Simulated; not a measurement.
# AsSiCs2H4O8, r2SCAN: a self-consistent calculation at fixed positions

Program: an electronic-structure code (development build), plane waves with its own PAW datasets. The cell is a crystal's, with a point defect. It was generated, and needn't be a real material.

## Input

Lengths are in Å, energies in eV and positions fractional. Keys for the starting density, mixing and convergence are left out.

```yaml
crystal:
  lattice:
    - [0.011291, 5.580122, 3.96315]
    - [0.021402, -5.625238, 4.026799]
    - [5.865436, 0.017314, -3.971055]
  atoms:
    - { symbol: As, position: [0.007483, 0.003569, 0.997024] }
    - { symbol: Si, position: [0.739343, 0.236637, 0.491501] }
    - { symbol: Cs, position: [0.460275, 0.474494, 0.982191] }
    - { symbol: Cs, position: [0.236862, 0.739629, 0.483615] }
    - { symbol: H, position: [0.013391, 0.63357, 0.906196] }
    - { symbol: H, position: [0.731319, 0.087153, 0.072639] }
    - { symbol: H, position: [0.835187, 0.971051, 0.590866] }
    - { symbol: H, position: [0.405334, 0.248666, 0.424078] }
    - { symbol: O, position: [0.219365, 0.295111, 0.263716] }
    - { symbol: O, position: [0.036154, 0.979434, 0.758977] }
    - { symbol: O, position: [0.728011, 0.283056, 0.257071] }
    - { symbol: O, position: [0.033834, 0.470252, 0.738945] }
    - { symbol: O, position: [0.027405, 0.775671, 0.05067] }
    - { symbol: O, position: [0.729651, 0.970803, 0.958773] }
    - { symbol: O, position: [0.722498, 0.992219, 0.445253] }
    - { symbol: O, position: [0.535175, 0.26455, 0.564666] }
kpoints:
  mp_grid: { grid: [3, 3, 3], shift: [0.5, 0.5, 0.0] }
magnetization:
  spin_polarized: false
scf:
  occupations: { method: methfessel_paxton, width: 0.0515 }
  lower_state_search: "off"
hamiltonian:
  pseudopotentials: { kind: paw }
  xc: r2scan
total_charge: 1
basis:
  ecutwfc: 500
```

## Result

- Free energy: -21491.0735 eV per cell, -1343.1921 eV per atom (its zero depends on the PAW datasets)
- Energy extrapolated to zero smearing: -21491.0713 eV per cell
- Valence electrons: 88
- k-points at the start of the run: 14
- Spin: not polarised

Electrons near each atom are the smooth valence density's integral over a sphere (radii in Å: As 1.40, Si 1.40, Cs 1.40, H 0.66, O 0.95). The spheres may overlap, only waves up to 11 Å⁻¹ are summed, and the values aren't ionic charges.

| Atom | Electrons |
|---|---|
| As 1 | 15.60 |
| Si 2 | 5.91 |
| Cs 3 | 6.66 |
| Cs 4 | 6.67 |
| H 5 | 0.78 |
| H 6 | 1.17 |
| H 7 | 0.70 |
| H 8 | 0.88 |
| O 9 | 5.50 |
| O 10 | 5.69 |
| O 11 | 5.54 |
| O 12 | 5.52 |
| O 13 | 5.77 |
| O 14 | 5.94 |
| O 15 | 5.87 |
| O 16 | 5.86 |

Long-wave Fourier components of the smooth valence density, as its integral over the cell times exp(-iG·r), in electrons:

| h k l | d, Å | Re | Im |
|---|---|---|---|
| 0 0 1 | 5.882 | 9.79 | 0.33 |
| 0 1 0 | 5.735 | 16.1 | -7.83 |
| 0 1 -1 | 5.698 | 15.5 | 6.28 |
| 1 0 0 | 5.683 | 17.0 | 3.88 |
| 1 0 -1 | 5.656 | 15.7 | -6.82 |
| 1 -1 0 | 5.602 | 8.79 | 1.09 |
| 1 -1 -1 | 4.060 | 21.9 | -1.77 |
| 1 -1 1 | 4.053 | 24.2 | 1.69 |
| 1 1 -1 | 3.995 | 9.66 | -0.03 |
| 0 1 1 | 3.374 | 2.50 | 8.71 |
| 1 0 1 | 3.362 | 17.6 | 6.29 |
| 0 1 -2 | 3.352 | 18.2 | 7.63 |
| 1 0 -2 | 3.345 | -0.20 | 7.06 |
| 1 1 0 | 3.317 | 18.6 | 21.3 |

This state isn't known to be the ground state.
